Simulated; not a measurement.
# Cu2IrSnSe4, HSE06: a self-consistent calculation at fixed positions

Program: an electronic-structure code (development build), plane waves with its own PAW datasets. The cell is a known structure type with other elements put in, at an estimated volume. It was generated, and needn't be a real material.

## Input

Lengths are in Å, energies in eV and positions fractional. Keys for the starting density, mixing and convergence are left out.

```yaml
crystal:
  lattice:
    - [0.0, 5.691517, 0.0]
    - [5.691517, 0.0, 0.0]
    - [2.845759, 2.845759, -5.681672]
  atoms:
    - { symbol: Cu, position: [0.0, 0.0, 0.0] }
    - { symbol: Cu, position: [0.75, 0.25, 0.5] }
    - { symbol: Ir, position: [0.25, 0.75, 0.5] }
    - { symbol: Sn, position: [0.5, 0.5, 0.0] }
    - { symbol: Se, position: [0.37161, 0.88441, 0.74358] }
    - { symbol: Se, position: [0.11559, 0.11519, 0.25642] }
    - { symbol: Se, position: [0.88481, 0.37201, 0.74358] }
    - { symbol: Se, position: [0.62799, 0.62839, 0.25642] }
kpoints:
  mp_grid: { grid: [2, 2, 2], shift: [0, 0, 0] }
magnetization:
  spin_polarized: false
scf:
  occupations: { method: fermi_dirac }
hamiltonian:
  pseudopotentials: { kind: paw }
  xc: hse06
total_charge: 1
basis:
  ecutwfc: 420
```

## Result

The hybrid ran on the mesh above. Its free energy and density were then corrected to a 4×4×3 mesh, by adding the change that a PBE run showed between the two meshes.

- Free energy: -53105.9224 eV per cell, -6638.2403 eV per atom (its zero depends on the PAW datasets)
- Valence electrons: 132
- k-points at the start of the run: 4
- Spin: not polarised

Electrons near each atom are the smooth valence density's integral over a sphere (radii in Å: Cu 1.40, Ir 1.40, Sn 1.40, Se 1.40). The spheres may overlap, only waves up to 11 Å⁻¹ are summed, and the values aren't ionic charges.

| Atom | Electrons |
|---|---|
| Cu 1 | 18.54 |
| Cu 2 | 18.53 |
| Ir 3 | 15.89 |
| Sn 4 | 12.30 |
| Se 5 | 15.12 |
| Se 6 | 15.12 |
| Se 7 | 15.12 |
| Se 8 | 15.12 |

Long-wave Fourier components of the smooth valence density, as its integral over the cell times exp(-iG·r), in electrons:

| h k l | d, Å | Re | Im |
|---|---|---|---|
| 0 0 1 | 5.682 | -5.15 | 0.00 |
| 0 1 0 | 5.089 | 7.58 | -3.20 |
| 0 1 1 | 5.089 | 7.58 | 3.21 |
| 1 0 0 | 5.089 | 7.58 | 3.20 |
| 1 0 1 | 5.089 | 7.58 | -3.21 |
| 1 -1 0 | 4.024 | -2.43 | 0.00 |
| 1 1 1 | 4.024 | -2.43 | 0.00 |
| 1 1 0 | 3.284 | 49.8 | -45.7 |
| 1 1 2 | 3.284 | 49.8 | 45.7 |
| 1 -1 1 | 3.284 | 49.8 | -45.7 |
| 1 -1 -1 | 3.284 | 49.8 | 45.7 |
| 0 1 2 | 3.153 | 5.22 | -4.62 |
| 1 0 2 | 3.153 | 5.22 | 4.62 |
| 0 1 -1 | 3.153 | 5.22 | 4.62 |

This state isn't known to be the ground state.
